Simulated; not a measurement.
# Ir4B4Ce2, PBE: a self-consistent calculation at fixed positions

Program: an electronic-structure code (development build), plane waves with its own PAW datasets. The cell matches entry 1510949 of the Crystallography Open Database, at 0.993 times its volume per atom.

## Input

Lengths are in Å, energies in eV and positions fractional. Keys for the starting density, mixing and convergence are left out.

```yaml
crystal:
  lattice:
    - [0.0, 4.678514, 3.00245]
    - [0.0, -4.678514, 3.00245]
    - [5.310031, 0.0, -3.00245]
  atoms:
    - { symbol: Ir, position: [0.74566, 0.49566, 0.99132] }
    - { symbol: Ir, position: [0.00434, 0.75434, 0.50868] }
    - { symbol: Ir, position: [0.25434, 0.50434, 0.00868] }
    - { symbol: Ir, position: [0.99566, 0.24566, 0.49132] }
    - { symbol: B, position: [0.697, 0.803, 0.25] }
    - { symbol: B, position: [0.053, 0.447, 0.25] }
    - { symbol: B, position: [0.303, 0.197, 0.75] }
    - { symbol: B, position: [0.947, 0.553, 0.75] }
    - { symbol: Ce, position: [0.375, 0.125, 0.25] }
    - { symbol: Ce, position: [0.625, 0.875, 0.75] }
kpoints:
  mp_grid: { grid: [4, 4, 4], shift: [0.5, 0.5, 0.5] }
magnetization:
  spin_polarized: false
scf:
  occupations: { method: fermi_dirac }
  lower_state_search: "off"
hamiltonian:
  pseudopotentials: { kind: paw }
  xc: pbe
basis:
  ecutwfc: 420
```

## Result

- Free energy: -61523.3137 eV per cell, -6152.3314 eV per atom (its zero depends on the PAW datasets)
- Energy extrapolated to zero smearing: -61523.0913 eV per cell
- Valence electrons: 104
- k-points at the start of the run: 15
- Spin: not polarised

Electrons near each atom are the smooth valence density's integral over a sphere (radii in Å: Ir 1.40, B 1.15, Ce 1.40). The spheres may overlap, only waves up to 11 Å⁻¹ are summed, and the values aren't ionic charges.

| Atom | Electrons |
|---|---|
| Ir 1 | 16.44 |
| Ir 2 | 16.44 |
| Ir 3 | 16.44 |
| Ir 4 | 16.44 |
| B 5 | 3.20 |
| B 6 | 3.20 |
| B 7 | 3.20 |
| B 8 | 3.20 |
| Ce 9 | 9.34 |
| Ce 10 | 9.34 |

Long-wave Fourier components of the smooth valence density, as its integral over the cell times exp(-iG·r), in electrons:

| h k l | d, Å | Re | Im |
|---|---|---|---|
| 0 1 0 | 4.563 | -17.7 | 0.00 |
| 0 1 -1 | 4.563 | -17.7 | 0.00 |
| 1 0 0 | 4.563 | 17.7 | 0.00 |
| 1 0 -1 | 4.563 | -17.7 | 0.00 |
| 1 -1 1 | 3.510 | -4.69 | 0.00 |
| 1 -1 -1 | 3.510 | 4.69 | 0.00 |
| 0 1 1 | 2.899 | -25.2 | 0.00 |
| 0 1 -2 | 2.899 | -25.2 | 0.00 |
| 1 0 1 | 2.899 | -25.2 | 0.00 |
| 1 0 -2 | 2.899 | 25.2 | 0.00 |
| 1 -2 0 | 2.678 | -8.88 | 0.00 |
| 1 -2 1 | 2.678 | 8.88 | 0.00 |
| 2 -1 0 | 2.678 | 8.88 | 0.00 |
| 2 -1 -1 | 2.678 | 8.88 | 0.00 |

This state isn't known to be the ground state.
